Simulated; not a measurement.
# Cu4Tm3Ge4, PBE: a self-consistent calculation at fixed positions

Program: an electronic-structure code (development build), plane waves with its own PAW datasets. The cell matches entry 1533160 of the Crystallography Open Database, at 1.008 times its volume per atom.

## Input

Lengths are in Å, energies in eV and positions fractional. Keys for the starting density, mixing and convergence are left out.

```yaml
crystal:
  lattice:
    - [0.0, 0.0, 4.147623]
    - [0.0, -6.616766, 0.0]
    - [6.888325, 3.308383, -2.073812]
  atoms:
    - { symbol: Cu, position: [0.33, 0.1389, 0.66] }
    - { symbol: Cu, position: [0.67, 0.8611, 0.34] }
    - { symbol: Cu, position: [0.33, 0.5211, 0.66] }
    - { symbol: Cu, position: [0.67, 0.4789, 0.34] }
    - { symbol: Tm, position: [0.1294, 0.1294, 0.2588] }
    - { symbol: Tm, position: [0.8706, 0.8706, 0.7412] }
    - { symbol: Ge, position: [0.5, 0.8088, 0.0] }
    - { symbol: Ge, position: [0.5, 0.1912, 0.0] }
    - { symbol: Ge, position: [0.2156, 0.7156, 0.4312] }
    - { symbol: Ge, position: [0.7844, 0.2844, 0.5688] }
    - { symbol: Tm, position: [0.0, 0.5, 0.0] }
kpoints:
  mp_grid: { grid: [5, 3, 3], shift: [0.0, 0.0, 0.5] }
magnetization:
  spin_polarized: false
scf:
  occupations: { method: fermi_dirac }
  lower_state_search: "off"
hamiltonian:
  pseudopotentials: { kind: paw }
  xc: pbe
basis:
  ecutwfc: 420
```

## Result

- Free energy: -82420.4169 eV per cell, -7492.7652 eV per atom (its zero depends on the PAW datasets)
- Energy extrapolated to zero smearing: -82419.8253 eV per cell
- Valence electrons: 201
- k-points at the start of the run: 16
- Spin: not polarised

Electrons near each atom are the smooth valence density's integral over a sphere (radii in Å: Cu 1.40, Tm 1.40, Ge 1.40). The spheres may overlap, only waves up to 11 Å⁻¹ are summed, and the values aren't ionic charges.

| Atom | Electrons |
|---|---|
| Cu 1 | 18.75 |
| Cu 2 | 18.75 |
| Cu 3 | 18.75 |
| Cu 4 | 18.75 |
| Tm 5 | 20.97 |
| Tm 6 | 20.97 |
| Ge 7 | 13.22 |
| Ge 8 | 13.22 |
| Ge 9 | 13.25 |
| Ge 10 | 13.25 |
| Tm 11 | 20.90 |

Long-wave Fourier components of the smooth valence density, as its integral over the cell times exp(-iG·r), in electrons:

| h k l | d, Å | Re | Im |
|---|---|---|---|
| 0 0 1 | 6.888 | -17.3 | 0.00 |
| 0 1 0 | 5.965 | -0.90 | 0.00 |
| 0 1 -1 | 5.965 | -0.90 | 0.00 |
| 1 0 -1 | 3.971 | -5.72 | 0.00 |
| 1 0 0 | 3.971 | -5.72 | 0.00 |
| 0 1 1 | 3.773 | -0.71 | 0.00 |
| 0 1 -2 | 3.773 | -0.71 | 0.00 |
| 1 1 -1 | 3.514 | 10.9 | 0.00 |
| 1 -1 0 | 3.514 | 10.9 | 0.00 |
| 0 0 2 | 3.444 | -8.60 | 0.00 |
| 0 2 -1 | 3.308 | 10.3 | 0.00 |
| 1 1 0 | 3.130 | -18.6 | 0.00 |
| 1 1 -2 | 3.130 | -18.6 | 0.00 |
| 1 -1 -1 | 3.130 | -18.6 | 0.00 |

This state isn't known to be the ground state.
